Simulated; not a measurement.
# I4Au4, r2SCAN with spin-orbit coupling: a self-consistent calculation at fixed positions

Program: an electronic-structure code (development build), plane waves with its own PAW datasets. The cell is a crystal's, with a point defect. It was generated, and needn't be a real material.

## Input

Lengths are in Å, energies in eV and positions fractional. Keys for the starting density, mixing and convergence are left out.

```yaml
crystal:
  lattice:
    - [4.330396, 0.007697, 0.072752]
    - [0.007697, 4.292378, -0.008718]
    - [0.22963, -0.027516, 13.711621]
  atoms:
    - { symbol: I, position: [0.980602, 0.949538, 0.997605] }
    - { symbol: Au, position: [0.525931, 0.959438, 0.503178] }
    - { symbol: Au, position: [0.510495, 0.486517, 0.986212] }
    - { symbol: Au, position: [0.979416, 0.471683, 0.500063] }
    - { symbol: I, position: [0.251096, 0.242822, 0.155238] }
    - { symbol: I, position: [0.275948, 0.235657, 0.653404] }
    - { symbol: I, position: [0.767725, 0.717601, 0.352118] }
    - { symbol: Au, position: [0.718158, 0.716827, 0.842987] }
kpoints:
  mp_grid: { grid: [4, 4, 2], shift: [0.5, 0.5, 0.0] }
magnetization:
  noncollinear: true
  spin_orbit: true
scf:
  occupations: { method: fermi_dirac }
hamiltonian:
  pseudopotentials: { kind: paw_fr }
  xc: r2scan
total_charge: -1
basis:
  ecutwfc: 500
```

## Result

- Free energy: -82605.5362 eV per cell, -10325.6920 eV per atom (its zero depends on the PAW datasets)
- Energy extrapolated to zero smearing: -82605.4796 eV per cell
- Valence electrons: 145
- k-points at the start of the run: 16
- Spin: spinor wavefunctions, with every site's spin moment under 0.01 μB

Electrons near each atom are the smooth valence density's integral over a sphere (radii in Å: I 1.40, Au 1.40). The spheres may overlap, only waves up to 11 Å⁻¹ are summed, and the values aren't ionic charges.

| Atom | Electrons |
|---|---|
| I 1 | 15.20 |
| Au 2 | 17.98 |
| Au 3 | 18.03 |
| Au 4 | 17.95 |
| I 5 | 15.20 |
| I 6 | 15.15 |
| I 7 | 15.26 |
| Au 8 | 17.99 |

Long-wave Fourier components of the smooth valence density, as its integral over the cell times exp(-iG·r), in electrons:

| h k l | d, Å | Re | Im |
|---|---|---|---|
| 0 0 1 | 13.706 | -1.83 | 4.35 |
| 0 0 2 | 6.853 | 44.4 | 4.84 |
| 0 0 3 | 4.569 | -5.38 | 4.14 |
| 1 0 0 | 4.329 | -5.77 | 8.63 |
| 0 1 0 | 4.292 | -6.84 | 5.28 |
| 1 0 1 | 4.168 | -5.81 | -7.87 |
| 0 1 -1 | 4.101 | -0.52 | 3.00 |
| 0 1 1 | 4.091 | -5.00 | 1.32 |
| 1 0 -1 | 4.088 | -1.06 | 5.13 |
| 1 0 2 | 3.716 | -45.9 | 5.40 |
| 0 1 -2 | 3.644 | 43.4 | 12.4 |
| 0 1 2 | 3.631 | -45.8 | -5.28 |
| 1 0 -2 | 3.605 | 44.5 | 7.00 |
| 0 0 4 | 3.426 | 14.2 | 3.71 |

This state isn't known to be the ground state.
